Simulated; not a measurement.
# Te6W4, r2SCAN: a self-consistent calculation at fixed positions

Program: an electronic-structure code (development build), plane waves with its own PAW datasets. The cell is a known structure type with other elements put in, at an estimated volume. It was generated, and needn't be a real material.

## Input

Lengths are in Å, energies in eV and positions fractional. Keys for the starting density, mixing and convergence are left out.

```yaml
crystal:
  lattice:
    - [0.0, 3.44290962, 0.0]
    - [0.36568744, -1.7214553, 7.11195819]
    - [10.08294792, -1.7214553, 0.0]
  atoms:
    - { symbol: Te, position: [0.10522, 0.23811, 0.97233] }
    - { symbol: Te, position: [0.89478, 0.76189, 0.02767] }
    - { symbol: W, position: [0.2301, 0.07108, 0.38912] }
    - { symbol: W, position: [0.7699, 0.92892, 0.61088] }
    - { symbol: W, position: [0.41688, 0.97715, 0.85661] }
    - { symbol: W, position: [0.58312, 0.02285, 0.14339] }
    - { symbol: Te, position: [0.18734, 0.66164, 0.71304] }
    - { symbol: Te, position: [0.81266, 0.33836, 0.28696] }
    - { symbol: Te, position: [0.43128, 0.22389, 0.63867] }
    - { symbol: Te, position: [0.56872, 0.77611, 0.36133] }
kpoints:
  mp_grid: { grid: [5, 3, 2], shift: [0.5, 0.5, 0.0] }
magnetization:
  spin_polarized: false
scf:
  occupations: { method: cold, width: 0.0129 }
  lower_state_search: "off"
hamiltonian:
  pseudopotentials: { kind: paw }
  xc: r2scan
basis:
  ecutwfc: 500
```

## Result

- Free energy: -83557.5857 eV per cell, -8355.7586 eV per atom (its zero depends on the PAW datasets)
- Energy extrapolated to zero smearing: -83557.5856 eV per cell
- Valence electrons: 152
- k-points at the start of the run: 16
- Spin: not polarised

Electrons near each atom are the smooth valence density's integral over a sphere (radii in Å: Te 1.40, W 1.40). The spheres may overlap, only waves up to 11 Å⁻¹ are summed, and the values aren't ionic charges.

| Atom | Electrons |
|---|---|
| Te 1 | 14.21 |
| Te 2 | 14.21 |
| W 3 | 12.42 |
| W 4 | 12.42 |
| W 5 | 12.40 |
| W 6 | 12.40 |
| Te 7 | 14.25 |
| Te 8 | 14.25 |
| Te 9 | 14.29 |
| Te 10 | 14.29 |

Long-wave Fourier components of the smooth valence density, as its integral over the cell times exp(-iG·r), in electrons:

| h k l | d, Å | Re | Im |
|---|---|---|---|
| 0 0 1 | 10.070 | -0.50 | 0.00 |
| 0 1 0 | 7.112 | 38.3 | 0.00 |
| 0 1 1 | 5.955 | -5.76 | 0.00 |
| 0 1 -1 | 5.673 | 6.92 | 0.00 |
| 0 0 2 | 5.035 | -4.40 | 0.00 |
| 0 1 2 | 4.213 | 10.5 | 0.00 |
| 0 1 -2 | 4.013 | 10.9 | 0.00 |
| 0 2 0 | 3.556 | -23.3 | 0.00 |
| 0 2 1 | 3.409 | 8.28 | 0.00 |
| 0 0 3 | 3.357 | 41.9 | 0.00 |
| 1 0 0 | 3.308 | -6.64 | 0.00 |
| 1 -1 -1 | 3.308 | -6.64 | 0.00 |
| 0 2 -1 | 3.300 | -14.9 | 0.00 |
| 1 0 -1 | 3.295 | -7.33 | 0.00 |

This state isn't known to be the ground state.
